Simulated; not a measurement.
# Si4Pt4Lu2, PBE: a self-consistent calculation at fixed positions

Program: an electronic-structure code (development build), plane waves with its own PAW datasets. The cell is a crystal's, with a point defect. It was generated, and needn't be a real material.

## Input

Lengths are in Å, energies in eV and positions fractional. Keys for the starting density, mixing and convergence are left out.

```yaml
crystal:
  lattice:
    - [-1.991295, 6.152082, 5.004675]
    - [4.247165, 0.09402, -0.007205]
    - [2.179335, 2.081414, -4.965169]
  atoms:
    - { symbol: Si, position: [0.175252, 0.356413, 0.477601] }
    - { symbol: Pt, position: [0.677998, 0.389132, 0.909098] }
    - { symbol: Si, position: [0.316181, 0.631444, 0.040232] }
    - { symbol: Si, position: [0.803538, 0.632865, 0.503295] }
    - { symbol: Lu, position: [0.005075, 0.024213, 0.004297] }
    - { symbol: Lu, position: [0.489081, 0.0815, 0.472311] }
    - { symbol: Pt, position: [0.383057, 0.250452, 0.868292] }
    - { symbol: Pt, position: [0.886539, 0.282213, 0.395917] }
    - { symbol: Si, position: [0.135304, 0.735878, 0.642165] }
    - { symbol: Pt, position: [0.617628, 0.767301, 0.122734] }
kpoints:
  mp_grid: { grid: [3, 5, 4], shift: [0.0, 0.5, 0.5] }
magnetization:
  spin_polarized: false
scf:
  occupations: { method: fermi_dirac }
  lower_state_search: "off"
hamiltonian:
  pseudopotentials: { kind: paw }
  xc: pbe
basis:
  ecutwfc: 420
```

## Result

- Free energy: -82103.2137 eV per cell, -8210.3214 eV per atom (its zero depends on the PAW datasets)
- Energy extrapolated to zero smearing: -82103.1380 eV per cell
- Valence electrons: 138
- k-points at the start of the run: 30
- Spin: not polarised

Electrons near each atom are the smooth valence density's integral over a sphere (radii in Å: Si 1.40, Pt 1.40, Lu 1.40). The spheres may overlap, only waves up to 11 Å⁻¹ are summed, and the values aren't ionic charges.

| Atom | Electrons |
|---|---|
| Si 1 | 4.13 |
| Pt 2 | 17.42 |
| Si 3 | 3.95 |
| Si 4 | 4.39 |
| Lu 5 | 22.71 |
| Lu 6 | 22.79 |
| Pt 7 | 17.56 |
| Pt 8 | 17.47 |
| Si 9 | 3.74 |
| Pt 10 | 17.51 |

Long-wave Fourier components of the smooth valence density, as its integral over the cell times exp(-iG·r), in electrons:

| h k l | d, Å | Re | Im |
|---|---|---|---|
| 1 0 0 | 7.628 | -15.8 | 18.2 |
| 0 0 1 | 5.137 | 17.6 | -3.60 |
| 1 0 -1 | 4.971 | -4.72 | 9.78 |
| 1 -1 -1 | 3.909 | 24.9 | -7.84 |
| 0 1 0 | 3.898 | 20.9 | -30.9 |
| 2 0 0 | 3.814 | 30.7 | 3.26 |
| 1 0 1 | 3.788 | 20.8 | -2.32 |
| 0 1 1 | 3.772 | 10.7 | 2.32 |
| 1 -1 0 | 3.637 | 5.34 | -11.2 |
| 2 0 -1 | 3.594 | -1.41 | -11.1 |
| 1 1 0 | 3.326 | 0.82 | -8.59 |
| 2 -1 -1 | 3.244 | 8.53 | -16.2 |
| 1 1 1 | 3.022 | 14.4 | -0.97 |
| 2 -1 0 | 2.889 | 10.9 | 12.5 |

This state isn't known to be the ground state.
